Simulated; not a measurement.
# Sc2Si4, PBE: a self-consistent calculation at fixed positions

Program: an electronic-structure code (development build), plane waves with its own PAW datasets. The cell is strained, with displaced atoms. It was generated, and needn't be a real material.

## Input

Lengths are in Å, energies in eV and positions fractional. Keys for the starting density, mixing and convergence are left out.

```yaml
crystal:
  lattice:
    - [3.595821, -0.053666, -3.73448]
    - [-1.812079, 3.100938, 0.0305]
    - [3.662092, 0.059207, 3.797044]
  atoms:
    - { symbol: Sc, position: [0.004801, 0.050967, 0.03761] }
    - { symbol: Sc, position: [0.512485, 0.964949, 0.498155] }
    - { symbol: Si, position: [0.477959, 0.701664, 0.965478] }
    - { symbol: Si, position: [0.883713, 0.614493, 0.378705] }
    - { symbol: Si, position: [0.085472, 0.370669, 0.572075] }
    - { symbol: Si, position: [0.605769, 0.383613, 0.101894] }
kpoints:
  mp_grid: { grid: [4, 6, 4], shift: [0.5, 0.5, 0.5] }
magnetization:
  spin_polarized: false
scf:
  occupations: { method: fermi_dirac, width: 0.0327 }
  lower_state_search: "off"
hamiltonian:
  pseudopotentials: { kind: paw }
  xc: pbe
basis:
  ecutwfc: 420
```

## Result

- Free energy: -6809.6395 eV per cell, -1134.9399 eV per atom (its zero depends on the PAW datasets)
- Energy extrapolated to zero smearing: -6809.6343 eV per cell
- Valence electrons: 38
- k-points at the start of the run: 48
- Spin: not polarised

Electrons near each atom are the smooth valence density's integral over a sphere (radii in Å: Sc 1.40, Si 1.40). The spheres may overlap, only waves up to 11 Å⁻¹ are summed, and the values aren't ionic charges.

| Atom | Electrons |
|---|---|
| Sc 1 | 9.97 |
| Sc 2 | 9.91 |
| Si 3 | 4.44 |
| Si 4 | 4.76 |
| Si 5 | 4.03 |
| Si 6 | 5.11 |

Long-wave Fourier components of the smooth valence density, as its integral over the cell times exp(-iG·r), in electrons:

| h k l | d, Å | Re | Im |
|---|---|---|---|
| 0 0 1 | 4.889 | 0.18 | -3.86 |
| 1 0 0 | 4.747 | -0.43 | 2.09 |
| 1 0 -1 | 3.764 | 7.48 | 1.30 |
| 1 -1 0 | 3.263 | 0.05 | 3.97 |
| 0 1 -1 | 3.220 | 0.26 | -2.10 |
| 1 0 1 | 3.134 | 10.7 | -1.55 |
| 1 -1 1 | 3.130 | 11.3 | -1.64 |
| 0 1 0 | 3.101 | 9.40 | -0.34 |
| 0 0 2 | 2.445 | 10.8 | -2.47 |
| 1 -1 -1 | 2.429 | 10.8 | 1.07 |
| 2 -1 0 | 2.407 | 10.3 | -0.53 |
| 0 1 -2 | 2.407 | 10.7 | 1.72 |
| 2 0 0 | 2.373 | 10.7 | -1.37 |
| 1 1 -1 | 2.359 | 11.1 | -0.07 |

This state isn't known to be the ground state.
